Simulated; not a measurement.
# Eu2TmH6, r2SCAN: a self-consistent calculation at fixed positions

Program: an electronic-structure code (development build), plane waves with its own PAW datasets. The cell is a known structure type with other elements put in, at an estimated volume. It was generated, and needn't be a real material.

## Input

Lengths are in Å, energies in eV and positions fractional. Keys for the starting density, mixing and convergence are left out.

```yaml
crystal:
  lattice:
    - [5.591545, 0.0, 0.0]
    - [-2.795772, 4.842423, 0.0]
    - [0.0, 0.0, 4.163916]
  atoms:
    - { symbol: Eu, position: [0.3333, 0.6667, 0.2641] }
    - { symbol: Eu, position: [0.6667, 0.3333, 0.7359] }
    - { symbol: Tm, position: [0.0, 0.0, 0.0] }
    - { symbol: H, position: [0.8221, 0.1779, 0.243] }
    - { symbol: H, position: [0.8221, 0.6442, 0.243] }
    - { symbol: H, position: [0.3558, 0.1779, 0.243] }
    - { symbol: H, position: [0.1779, 0.8221, 0.757] }
    - { symbol: H, position: [0.6442, 0.8221, 0.757] }
    - { symbol: H, position: [0.1779, 0.3558, 0.757] }
kpoints:
  mp_grid: { grid: [4, 4, 4], shift: [0.0, 0.0, 0.5] }
magnetization:
  spin_polarized: false
scf:
  occupations: { method: fermi_dirac }
  lower_state_search: standard
hamiltonian:
  pseudopotentials: { kind: paw }
  xc: r2scan
basis:
  ecutwfc: 500
```

## Result

- Free energy: -30567.2836 eV per cell, -3396.3648 eV per atom (its zero depends on the PAW datasets)
- Energy extrapolated to zero smearing: -30566.9998 eV per cell
- Valence electrons: 63
- k-points at the start of the run: 32 (the crystal's symmetry wasn't imposed)
- Spin: not polarised

Electrons near each atom are the smooth valence density's integral over a sphere (radii in Å: Eu 1.40, Tm 1.40, H 0.66). The spheres may overlap, only waves up to 11 Å⁻¹ are summed, and the values aren't ionic charges.

| Atom | Electrons |
|---|---|
| Eu 1 | 14.69 |
| Eu 2 | 14.69 |
| Tm 3 | 21.20 |
| H 4 | 0.67 |
| H 5 | 0.67 |
| H 6 | 0.67 |
| H 7 | 0.67 |
| H 8 | 0.67 |
| H 9 | 0.67 |

Long-wave Fourier components of the smooth valence density, as its integral over the cell times exp(-iG·r), in electrons:

| h k l | d, Å | Re | Im |
|---|---|---|---|
| 0 1 0 | 4.842 | 6.71 | 0.00 |
| 1 0 0 | 4.842 | 6.72 | 0.00 |
| 1 -1 0 | 4.842 | 6.71 | 0.00 |
| 0 0 1 | 4.164 | 16.6 | 0.00 |
| 0 1 1 | 3.157 | 32.9 | 0.00 |
| 0 1 -1 | 3.157 | 1.46 | 0.00 |
| 1 0 1 | 3.157 | 1.45 | 0.00 |
| 1 0 -1 | 3.157 | 32.9 | 0.00 |
| 1 -1 1 | 3.157 | 32.9 | 0.00 |
| 1 -1 -1 | 3.157 | 1.44 | 0.00 |
| 1 1 0 | 2.796 | 31.9 | 0.00 |
| 1 -2 0 | 2.796 | 31.9 | 0.00 |
| 2 -1 0 | 2.796 | 31.9 | 0.00 |
| 0 2 0 | 2.421 | 4.04 | 0.00 |

This state isn't known to be the ground state.
